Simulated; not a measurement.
# Pb4Fe3O8Cl, r2SCAN: a self-consistent calculation at fixed positions

Program: an electronic-structure code (development build), plane waves with its own PAW datasets. The cell is a slab in vacuum. It was generated, and needn't be a real material.

## Input

Lengths are in Å, energies in eV and positions fractional. Keys for the starting density, mixing and convergence are left out.

```yaml
crystal:
  lattice:
    - [15.358496, 0.0, 0.0]
    - [-0.085828, -4.051955, 0.0]
    - [0.0, 0.0, 19.28291624]
  atoms:
    - { symbol: Pb, position: [0.999883, 0.011435, 0.44687165] }
    - { symbol: Pb, position: [0.237356, 0.011974, 0.44080469] }
    - { symbol: Pb, position: [0.503535, 0.988369, 0.44686797] }
    - { symbol: Pb, position: [0.743082, 0.007045, 0.44937508] }
    - { symbol: Fe, position: [0.359749, 0.493076, 0.55473231] }
    - { symbol: Fe, position: [0.615619, 0.51316, 0.55264336] }
    - { symbol: Fe, position: [0.870815, 0.493079, 0.55296771] }
    - { symbol: O, position: [0.338628, 0.994186, 0.55302718] }
    - { symbol: O, position: [0.336933, 0.515516, 0.4481623] }
    - { symbol: O, position: [0.477161, 0.490941, 0.55293766] }
    - { symbol: O, position: [0.608707, 0.983188, 0.5516415] }
    - { symbol: O, position: [0.607821, 0.496759, 0.44802067] }
    - { symbol: O, position: [0.746743, 0.468107, 0.55245451] }
    - { symbol: O, position: [0.915293, 0.006196, 0.55919531] }
    - { symbol: O, position: [0.912034, 0.487748, 0.44847316] }
    - { symbol: Cl, position: [0.119648, 0.487391, 0.55246862] }
kpoints:
  mp_grid: { grid: [2, 5, 1], shift: [0.0, 0.0, 0.0] }
magnetization:
  spin_polarized: false
scf:
  occupations: { method: fermi_dirac }
  lower_state_search: "off"
hamiltonian:
  pseudopotentials: { kind: paw }
  xc: r2scan
efield:
  axis: 3
  dipole_correction: true
basis:
  ecutwfc: 500
```

## Result

- Free energy: -66758.8596 eV per cell, -4172.4287 eV per atom (its zero depends on the PAW datasets)
- Energy extrapolated to zero smearing: -66758.6414 eV per cell
- Valence electrons: 159
- k-points at the start of the run: 6
- Spin: not polarised

Electrons near each atom are the smooth valence density's integral over a sphere (radii in Å: Pb 1.40, Fe 1.40, O 0.95, Cl 1.28). The spheres may overlap, only waves up to 11 Å⁻¹ are summed, and the values aren't ionic charges.

| Atom | Electrons |
|---|---|
| Pb 1 | 11.78 |
| Pb 2 | 11.72 |
| Pb 3 | 11.70 |
| Pb 4 | 11.65 |
| Fe 5 | 15.68 |
| Fe 6 | 15.62 |
| Fe 7 | 15.36 |
| O 8 | 5.50 |
| O 9 | 5.49 |
| O 10 | 5.56 |
| O 11 | 5.55 |
| O 12 | 5.52 |
| O 13 | 5.55 |
| O 14 | 5.47 |
| O 15 | 5.52 |
| Cl 16 | 6.10 |

Long-wave Fourier components of the smooth valence density, as its integral over the cell times exp(-iG·r), in electrons:

| h k l | d, Å | Re | Im |
|---|---|---|---|
| 0 0 1 | 19.283 | -148 | 4.04 |
| 1 0 0 | 15.355 | -16.7 | 13.9 |
| 1 0 1 | 12.012 | 12.1 | -17.3 |
| 1 0 -1 | 12.012 | 19.6 | -9.48 |
| 0 0 2 | 9.642 | 119 | -8.09 |
| 1 0 2 | 8.165 | -6.35 | 18.9 |
| 1 0 -2 | 8.165 | -20.0 | 4.43 |
| 2 0 0 | 7.678 | 1.29 | 15.5 |
| 2 0 1 | 7.133 | -5.94 | -14.7 |
| 2 0 -1 | 7.133 | 3.44 | -14.3 |
| 0 0 3 | 6.428 | -76.1 | 11.8 |
| 2 0 2 | 6.006 | 9.74 | 12.1 |
| 2 0 -2 | 6.006 | -7.44 | 11.1 |
| 1 0 3 | 5.929 | 0.46 | -18.7 |

This state isn't known to be the ground state.
